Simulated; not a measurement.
# Rh5NiSn14Co4, a composed functional +U: a self-consistent calculation at fixed positions

Program: an electronic-structure code (development build), plane waves with its own PAW datasets. The cell is a crystal's, with a point defect. It was generated, and needn't be a real material.

## Input

Lengths are in Å, energies in eV and positions fractional. Keys for the starting density, mixing and convergence are left out.

```yaml
crystal:
  lattice:
    - [8.472437, -0.0281, 0.060099]
    - [2.160351, -12.765876, -0.072513]
    - [-0.030115, -0.029179, -4.268299]
  atoms:
    - { symbol: Rh, position: [0.098248, 0.627773, 0.021122] }
    - { symbol: Ni, position: [0.595687, 0.623702, 0.01291] }
    - { symbol: Rh, position: [0.420087, 0.369304, 0.003991] }
    - { symbol: Rh, position: [0.913994, 0.379022, 0.012152] }
    - { symbol: Sn, position: [0.046341, 0.826739, 0.534003] }
    - { symbol: Sn, position: [0.539707, 0.816512, 0.512271] }
    - { symbol: Sn, position: [0.463006, 0.187958, 0.489086] }
    - { symbol: Sn, position: [0.943336, 0.184769, 0.462122] }
    - { symbol: Rh, position: [0.265323, 0.998527, 0.51155] }
    - { symbol: Rh, position: [0.739339, 0.984209, 0.513295] }
    - { symbol: Sn, position: [0.986785, 0.006825, 0.991269] }
    - { symbol: Sn, position: [0.495112, 0.002577, 0.001828] }
    - { symbol: Sn, position: [0.159258, 0.425834, 0.503756] }
    - { symbol: Sn, position: [0.644812, 0.430931, 0.484318] }
    - { symbol: Sn, position: [0.367874, 0.562856, 0.487534] }
    - { symbol: Sn, position: [0.851463, 0.558205, 0.500093] }
    - { symbol: Sn, position: [0.207089, 0.185666, 0.016251] }
    - { symbol: Sn, position: [0.698743, 0.193701, 0.000106] }
    - { symbol: Sn, position: [0.289631, 0.818392, 0.980036] }
    - { symbol: Sn, position: [0.788352, 0.825638, 0.001639] }
    - { symbol: Co, position: [0.19248, 0.257407, 0.530228] }
    - { symbol: Co, position: [0.686141, 0.258322, 0.498852] }
    - { symbol: Co, position: [0.321014, 0.741117, 0.479619] }
    - { symbol: Co, position: [0.825321, 0.735722, 0.493037] }
kpoints:
  mp_grid: { grid: [2, 2, 4], shift: [0.0, 0.5, 0.5] }
magnetization:
  spin_polarized: false
scf:
  occupations: { method: fermi_dirac }
  lower_state_search: "off"
hamiltonian:
  pseudopotentials: { kind: paw }
  xc: { exchange: r2scan, correlation: pbe }
  hubbard:
    projectors: all-electron-ortho-atomic
    sites:
      - { species: Co, l: d, u_eff: 2.08 }
      - { species: Ni, l: d, u_eff: 4.45 }
      - { species: Rh, l: d, u_eff: 2.35 }
basis:
  ecutwfc: 500
```

## Result

- Free energy: -142949.0507 eV per cell, -5956.2104 eV per atom (its zero depends on the PAW datasets)
- Energy extrapolated to zero smearing: -142948.8123 eV per cell
- Valence electrons: 367
- k-points at the start of the run: 8
- Spin: not polarised

Electrons near each atom are the smooth valence density's integral over a sphere (radii in Å: Rh 1.40, Ni 1.38, Sn 1.40, Co 1.39). The spheres may overlap, only waves up to 11 Å⁻¹ are summed, and the values aren't ionic charges.

| Atom | Electrons |
|---|---|
| Rh 1 | 15.94 |
| Ni 2 | 17.15 |
| Rh 3 | 16.06 |
| Rh 4 | 16.01 |
| Sn 5 | 12.44 |
| Sn 6 | 12.49 |
| Sn 7 | 12.54 |
| Sn 8 | 12.48 |
| Rh 9 | 16.18 |
| Rh 10 | 16.23 |
| Sn 11 | 12.24 |
| Sn 12 | 12.26 |
| Sn 13 | 12.45 |
| Sn 14 | 12.52 |
| Sn 15 | 12.41 |
| Sn 16 | 12.39 |
| Sn 17 | 12.46 |
| Sn 18 | 12.54 |
| Sn 19 | 12.46 |
| Sn 20 | 12.40 |
| Co 21 | 17.67 |
| Co 22 | 17.95 |
| Co 23 | 17.57 |
| Co 24 | 17.29 |

Eigenvalues of the Hubbard occupation matrices (for one spin):

- Rh 1 4d: 0.72 0.84 0.88 0.92 0.97
- Ni 2 3d: 0.83 0.92 0.94 0.94 0.97
- Rh 3 4d: 0.76 0.84 0.88 0.90 0.96
- Rh 4 4d: 0.77 0.82 0.90 0.90 0.96
- Rh 9 4d: 0.84 0.85 0.88 0.88 0.92
- Rh 10 4d: 0.84 0.86 0.88 0.88 0.90
- Co 21 3d: 0.79 0.81 0.83 0.84 0.87
- Co 22 3d: 0.80 0.83 0.84 0.85 0.87
- Co 23 3d: 0.80 0.81 0.83 0.84 0.87
- Co 24 3d: 0.79 0.80 0.82 0.84 0.87

Long-wave Fourier components of the smooth valence density, as its integral over the cell times exp(-iG·r), in electrons:

| h k l | d, Å | Re | Im |
|---|---|---|---|
| 0 1 0 | 12.758 | 3.09 | -1.34 |
| 1 0 0 | 8.348 | -7.71 | 2.34 |
| 1 1 0 | 7.604 | 0.20 | -0.74 |
| 1 -1 0 | 6.497 | 0.83 | -2.27 |
| 0 2 0 | 6.379 | -40.9 | 5.04 |
| 1 2 0 | 5.544 | -0.22 | 3.90 |
| 1 -2 0 | 4.697 | 0.41 | 0.88 |
| 0 0 1 | 4.268 | -49.5 | -3.33 |
| 0 3 0 | 4.253 | 6.43 | 10.5 |
| 2 1 0 | 4.183 | -33.0 | 4.06 |
| 2 0 0 | 4.174 | -32.5 | 1.87 |
| 1 3 0 | 4.081 | -10.5 | -5.15 |
| 0 1 1 | 4.064 | -5.64 | 7.61 |
| 0 1 -1 | 4.031 | -3.30 | -6.75 |

This state isn't known to be the ground state.
